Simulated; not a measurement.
# OH2, CAM-B3LYP: a self-consistent calculation at fixed positions

Program: an electronic-structure code (development build), plane waves with its own PAW datasets. The system is an isolated atom, molecule or cluster in a periodic box.

## Input

Lengths are in Å, energies in eV and positions fractional. Keys for the starting density, mixing and convergence are left out.

```yaml
crystal:
  lattice:
    - [10.996903, 0.0, 0.0]
    - [0.0, 11.234198, 0.0]
    - [0.0, 0.0, 11.684757]
  atoms:
    - { symbol: O, position: [0.524522257, 0.510848116, 0.509088958] }
    - { symbol: H, position: [0.475477743, 0.465434433, 0.552512504] }
    - { symbol: H, position: [0.492004856, 0.534565567, 0.447487496] }
kpoints:
  mp_grid: { grid: [1, 1, 1], shift: [0, 0, 0] }
magnetization:
  spin_polarized: false
scf:
  occupations: { method: fixed }
hamiltonian:
  pseudopotentials: { kind: paw }
  xc: cam_b3lyp
basis:
  ecutwfc: 420
```

## Result

- Free energy: -600.2748 eV per cell, -200.0916 eV per atom (its zero depends on the PAW datasets)
- Valence electrons: 8
- k-points at the start of the run: 1
- Spin: not polarised

Electrons near each atom are the smooth valence density's integral over a sphere (radii in Å: O 0.95, H 0.66). The spheres may overlap, only waves up to 11 Å⁻¹ are summed, and the values aren't ionic charges.

| Atom | Electrons |
|---|---|
| O 1 | 6.16 |
| H 2 | 1.24 |
| H 3 | 1.43 |

Long-wave Fourier components of the smooth valence density, as its integral over the cell times exp(-iG·r), in electrons:

| h k l | d, Å | Re | Im |
|---|---|---|---|
| 0 0 1 | 11.685 | -7.73 | 0.38 |
| 0 1 0 | 11.234 | -7.73 | 0.45 |
| 1 0 0 | 10.997 | -7.68 | 0.88 |
| 0 1 1 | 8.098 | 7.50 | -0.79 |
| 0 1 -1 | 8.098 | 7.44 | -0.07 |
| 1 0 1 | 8.008 | 7.39 | -1.22 |
| 1 0 -1 | 8.008 | 7.46 | -0.50 |
| 1 1 0 | 7.859 | 7.35 | -1.28 |
| 1 -1 0 | 7.859 | 7.49 | -0.42 |
| 1 1 1 | 6.521 | -7.10 | 1.58 |
| 1 1 -1 | 6.521 | -7.12 | 0.92 |
| 1 -1 1 | 6.521 | -7.18 | 0.78 |
| 1 -1 -1 | 6.521 | -7.30 | 0.06 |
| 0 0 2 | 5.842 | 6.98 | -0.69 |

This state isn't known to be the ground state.
